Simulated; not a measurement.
# InCe3N, r2SCAN with spin-orbit coupling: a self-consistent calculation at fixed positions

Program: an electronic-structure code (development build), plane waves with its own PAW datasets. The cell is a known structure type with other elements put in, at an estimated volume. It was generated, and needn't be a real material.

## Input

Lengths are in Å, energies in eV and positions fractional. Keys for the starting density, mixing and convergence are left out.

```yaml
crystal:
  lattice:
    - [5.067748, 0.0, 0.0]
    - [0.0, 5.067748, 0.0]
    - [0.0, 0.0, 5.067748]
  atoms:
    - { symbol: In, position: [0.0, 0.0, 0.0] }
    - { symbol: Ce, position: [0.5, 0.5, 0.0], spin: 1, spin_axis: [-0.42993, 0.0557, -0.90114] }
    - { symbol: Ce, position: [0.0, 0.5, 0.5], spin: 1, spin_axis: [-0.42993, 0.0557, -0.90114] }
    - { symbol: Ce, position: [0.5, 0.0, 0.5], spin: 1, spin_axis: [-0.42993, 0.0557, -0.90114] }
    - { symbol: "N", position: [0.5, 0.5, 0.5] }
kpoints:
  mp_grid: { grid: [4, 4, 4], shift: [0.5, 0.5, 0.5] }
magnetization:
  noncollinear: true
  spin_orbit: true
scf:
  occupations: { method: fermi_dirac }
hamiltonian:
  pseudopotentials: { kind: paw_fr }
  xc: r2scan
basis:
  ecutwfc: 500
```

## Result

- Free energy: -25717.2714 eV per cell, -5143.4543 eV per atom (its zero depends on the PAW datasets)
- Energy extrapolated to zero smearing: -25717.1725 eV per cell
- Valence electrons: 54
- k-points at the start of the run: 32
- Spin: spinor wavefunctions
- Total spin moment of the cell: about (-1.4, 0.2, -2.9) μB

Electrons near each atom are the smooth valence density's integral over a sphere (radii in Å: In 1.40, Ce 1.40, N 1.02). The spheres may overlap, only waves up to 11 Å⁻¹ are summed, and the values aren't ionic charges. The spin moments are the program's own, under a smooth weight round each atom that overlaps its neighbours', so an atom can show some of a neighbour's spin and they needn't add up to the total.

| Atom | Electrons | Spin moment (x, y, z), μB |
|---|---|---|
| In 1 | 11.50 | 0.02, 0.00, 0.04 |
| Ce 2 | 9.35 | -0.37, 0.05, -0.79 |
| Ce 3 | 9.35 | -0.38, 0.05, -0.78 |
| Ce 4 | 9.35 | -0.37, 0.05, -0.78 |
| N 5 | 4.84 | 0.02, 0.00, 0.04 |

Long-wave Fourier components of the smooth valence density, as its integral over the cell times exp(-iG·r), in electrons:

| h k l | d, Å | Re | Im |
|---|---|---|---|
| 0 0 1 | 5.068 | -2.11 | 0.00 |
| 0 1 0 | 5.068 | -2.11 | 0.00 |
| 1 0 0 | 5.068 | -2.11 | 0.00 |
| 0 1 1 | 3.583 | 6.81 | 0.00 |
| 0 1 -1 | 3.583 | 6.81 | 0.00 |
| 1 0 1 | 3.583 | 6.81 | 0.00 |
| 1 0 -1 | 3.583 | 6.81 | 0.00 |
| 1 1 0 | 3.583 | 6.81 | 0.00 |
| 1 -1 0 | 3.583 | 6.81 | 0.00 |
| 1 1 1 | 2.926 | 17.0 | 0.00 |
| 1 1 -1 | 2.926 | 17.0 | 0.00 |
| 1 -1 1 | 2.926 | 17.0 | 0.00 |
| 1 -1 -1 | 2.926 | 17.0 | 0.00 |
| 0 0 2 | 2.534 | 19.1 | 0.00 |

This state isn't known to be the ground state. An open f shell has many self-consistent states, and a run often ends in a higher one.
